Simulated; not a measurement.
# SiBaGeH, r2SCAN: a self-consistent calculation at fixed positions

Program: an electronic-structure code (development build), plane waves with its own PAW datasets. The cell is a known structure type with other elements put in, then strained and with its atoms displaced. It was generated, and needn't be a real material.

## Input

Lengths are in Å, energies in eV and positions fractional. Keys for the starting density, mixing and convergence are left out.

```yaml
crystal:
  lattice:
    - [2.172993, 3.771836, 0.002445]
    - [-2.161181, 3.765016, 0.012394]
    - [-0.011979, 0.010315, 5.231461]
  atoms:
    - { symbol: Si, position: [0.633814, 0.656971, 0.577439] }
    - { symbol: Ba, position: [0.986499, 0.063039, 0.067957] }
    - { symbol: Ge, position: [0.38297, 0.335231, 0.438999] }
    - { symbol: H, position: [0.694453, 0.623518, 0.869197] }
kpoints:
  mp_grid: { grid: [5, 5, 4], shift: [0.0, 0.0, 0.0] }
magnetization:
  spin_polarized: false
scf:
  occupations: { method: gaussian, width: 0.0504 }
  lower_state_search: "off"
hamiltonian:
  pseudopotentials: { kind: paw }
  xc: r2scan
basis:
  ecutwfc: 500
```

## Result

- Free energy: -10923.0954 eV per cell, -2730.7739 eV per atom (its zero depends on the PAW datasets)
- Energy extrapolated to zero smearing: -10923.0948 eV per cell
- Valence electrons: 29
- k-points at the start of the run: 51
- Spin: not polarised

Electrons near each atom are the smooth valence density's integral over a sphere (radii in Å: Si 1.40, Ba 1.40, Ge 1.40, H 0.66). The spheres may overlap, only waves up to 11 Å⁻¹ are summed, and the values aren't ionic charges.

| Atom | Electrons |
|---|---|
| Si 1 | 3.42 |
| Ba 2 | 7.42 |
| Ge 3 | 13.04 |
| H 4 | 0.74 |

Long-wave Fourier components of the smooth valence density, as its integral over the cell times exp(-iG·r), in electrons:

| h k l | d, Å | Re | Im |
|---|---|---|---|
| 0 0 1 | 5.231 | -7.06 | -5.47 |
| 1 1 0 | 3.768 | 1.72 | 6.80 |
| 1 0 0 | 3.762 | -4.74 | -4.89 |
| 0 1 0 | 3.752 | -2.71 | -9.27 |
| 1 1 1 | 3.063 | 9.05 | -10.3 |
| 0 1 1 | 3.058 | 3.26 | 5.99 |
| 1 0 -1 | 3.057 | 13.6 | 5.28 |
| 1 1 -1 | 3.052 | 0.72 | -8.40 |
| 1 0 1 | 3.051 | 7.17 | 6.86 |
| 0 1 -1 | 3.040 | 12.2 | 6.17 |
| 0 0 2 | 2.616 | 8.28 | 4.37 |
| 2 1 0 | 2.176 | 8.33 | -4.91 |
| 1 2 0 | 2.171 | 9.07 | -3.21 |
| 1 -1 0 | 2.167 | 9.26 | -1.88 |

This state isn't known to be the ground state.
